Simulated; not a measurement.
# Br, PBE: a self-consistent calculation at fixed positions

Program: an electronic-structure code (development build), plane waves with its own PAW datasets. The system is an isolated atom, molecule or cluster in a periodic box.

## Input

Lengths are in Å, energies in eV and positions fractional. Keys for the starting density, mixing and convergence are left out.

```yaml
crystal:
  lattice:
    - [9.935231, 0.0, 0.0]
    - [0.0, 9.997416, 0.0]
    - [0.0, 0.0, 10.050905]
  atoms:
    - { symbol: Br, position: [0.5, 0.5, 0.5], spin: 1.0 }
kpoints:
  mp_grid: { grid: [1, 1, 1], shift: [0.0, 0.0, 0.0] }
magnetization:
  spin_polarized: true
scf:
  occupations: { method: fermi_dirac }
hamiltonian:
  pseudopotentials: { kind: paw }
  xc: pbe
basis:
  ecutwfc: 420
```

## Result

- Free energy: -2781.9328 eV per cell, -2781.9328 eV per atom (its zero depends on the PAW datasets)
- Energy extrapolated to zero smearing: -2781.8370 eV per cell
- Valence electrons: 7
- k-points at the start of the run: 1
- Spin: collinear
- Total spin moment of the cell: about 1.0 μB

Electrons near each atom are the smooth valence density's integral over a sphere (radii in Å: Br 1.40). The spheres may overlap, only waves up to 11 Å⁻¹ are summed, and the values aren't ionic charges. The spin moments are the program's own, from other spheres that don't overlap.

| Atom | Electrons | Spin moment, μB |
|---|---|---|
| Br 1 | 5.71 | 1.00 |

Long-wave Fourier components of the smooth valence density, as its integral over the cell times exp(-iG·r), in electrons:

| h k l | d, Å | Re | Im |
|---|---|---|---|
| 0 0 1 | 10.051 | -6.43 | 0.00 |
| 0 1 0 | 9.997 | -6.43 | 0.00 |
| 1 0 0 | 9.935 | -6.42 | 0.00 |
| 0 1 1 | 7.088 | 5.91 | 0.00 |
| 0 1 -1 | 7.088 | 5.91 | 0.00 |
| 1 0 1 | 7.066 | 5.90 | 0.00 |
| 1 0 -1 | 7.066 | 5.90 | 0.00 |
| 1 1 0 | 7.047 | 5.90 | 0.00 |
| 1 -1 0 | 7.047 | 5.90 | 0.00 |
| 1 1 1 | 5.770 | -5.43 | 0.00 |
| 1 1 -1 | 5.770 | -5.43 | 0.00 |
| 1 -1 1 | 5.770 | -5.43 | 0.00 |
| 1 -1 -1 | 5.770 | -5.43 | 0.00 |
| 0 0 2 | 5.026 | 5.01 | 0.00 |

This state isn't known to be the ground state.
